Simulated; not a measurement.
# O4Cs4Cu4, PBE +U: a self-consistent calculation at fixed positions

Program: an electronic-structure code (development build), plane waves with its own PAW datasets. The cell matches entry 1536681 of the Crystallography Open Database, at 0.973 times its volume per atom.

## Input

Lengths are in Å, energies in eV and positions fractional. Keys for the starting density, mixing and convergence are left out.

```yaml
crystal:
  lattice:
    - [-5.03946021, 5.07215824, 2.9225104]
    - [0.0, -5.07215824, 2.9225104]
    - [-5.03946021, -5.07215824, -2.9225104]
  atoms:
    - { symbol: O, position: [0.30895, 0.1337, 0.44105] }
    - { symbol: O, position: [0.80895, 0.1337, 0.94105] }
    - { symbol: O, position: [0.19185, 0.8679, 0.05815] }
    - { symbol: O, position: [0.69185, 0.8679, 0.55815] }
    - { symbol: Cs, position: [0.03875, 0.6725, 0.71125] }
    - { symbol: Cs, position: [0.53875, 0.6725, 0.21125] }
    - { symbol: Cs, position: [0.46125, 0.3275, 0.78875] }
    - { symbol: Cs, position: [0.96125, 0.3275, 0.28875] }
    - { symbol: Cu, position: [0.0031, 0.0062, 0.9969] }
    - { symbol: Cu, position: [0.5031, 0.0062, 0.4969] }
    - { symbol: Cu, position: [0.2531, 0.0062, 0.2469] }
    - { symbol: Cu, position: [0.7531, 0.0062, 0.7469] }
kpoints:
  mp_grid: { grid: [3, 4, 3], shift: [0.5, 0.0, 0.5] }
magnetization:
  spin_polarized: true
scf:
  occupations: { method: gaussian, width: 0.0231 }
hamiltonian:
  pseudopotentials: { kind: paw }
  xc: pbe
  hubbard:
    projectors: all-electron-ortho-atomic
    sites: [{ species: Cu, l: d, u_eff: 6.05 }]
basis:
  ecutwfc: 420
```

## Result

- Free energy: -51451.7244 eV per cell, -4287.6437 eV per atom (its zero depends on the PAW datasets)
- Energy extrapolated to zero smearing: -51451.7244 eV per cell
- Valence electrons: 136
- k-points at the start of the run: 14
- Spin: collinear, with every site's spin moment under 0.01 μB

Electrons near each atom are the smooth valence density's integral over a sphere (radii in Å: O 0.95, Cs 1.40, Cu 1.40). The spheres may overlap, only waves up to 11 Å⁻¹ are summed, and the values aren't ionic charges.

| Atom | Electrons |
|---|---|
| O 1 | 5.64 |
| O 2 | 5.64 |
| O 3 | 5.64 |
| O 4 | 5.64 |
| Cs 5 | 6.69 |
| Cs 6 | 6.69 |
| Cs 7 | 6.69 |
| Cs 8 | 6.69 |
| Cu 9 | 19.14 |
| Cu 10 | 19.14 |
| Cu 11 | 19.14 |
| Cu 12 | 19.14 |

Long-wave Fourier components of the smooth valence density, as the integral over the cell of the density times exp(-iG·r), in electrons:

| h k l | d, Å | Re | Im |
|---|---|---|---|
| 1 -1 -1 | 5.072 | 52.9 | 0.00 |
| 0 1 0 | 5.064 | 72.6 | -2.75 |
| 1 0 -1 | 5.064 | 72.6 | -2.75 |
| 0 1 2 | 3.575 | 33.5 | 0.00 |
| 2 -1 0 | 3.575 | -33.5 | 0.00 |
| 0 0 2 | 3.572 | 0.46 | 0.07 |
| 1 1 1 | 3.572 | 0.46 | -0.07 |
| 1 -1 1 | 3.572 | -0.46 | -0.07 |
| 2 0 0 | 3.572 | -0.46 | 0.07 |
| 1 -2 -1 | 2.927 | 54.5 | 2.18 |
| 2 -1 -2 | 2.927 | 54.5 | -2.18 |
| 1 1 -1 | 2.922 | 86.1 | -4.66 |
| 2 -2 -2 | 2.536 | 35.2 | 0.00 |
| 0 2 0 | 2.532 | 47.2 | -4.14 |

This state isn't known to be the ground state.
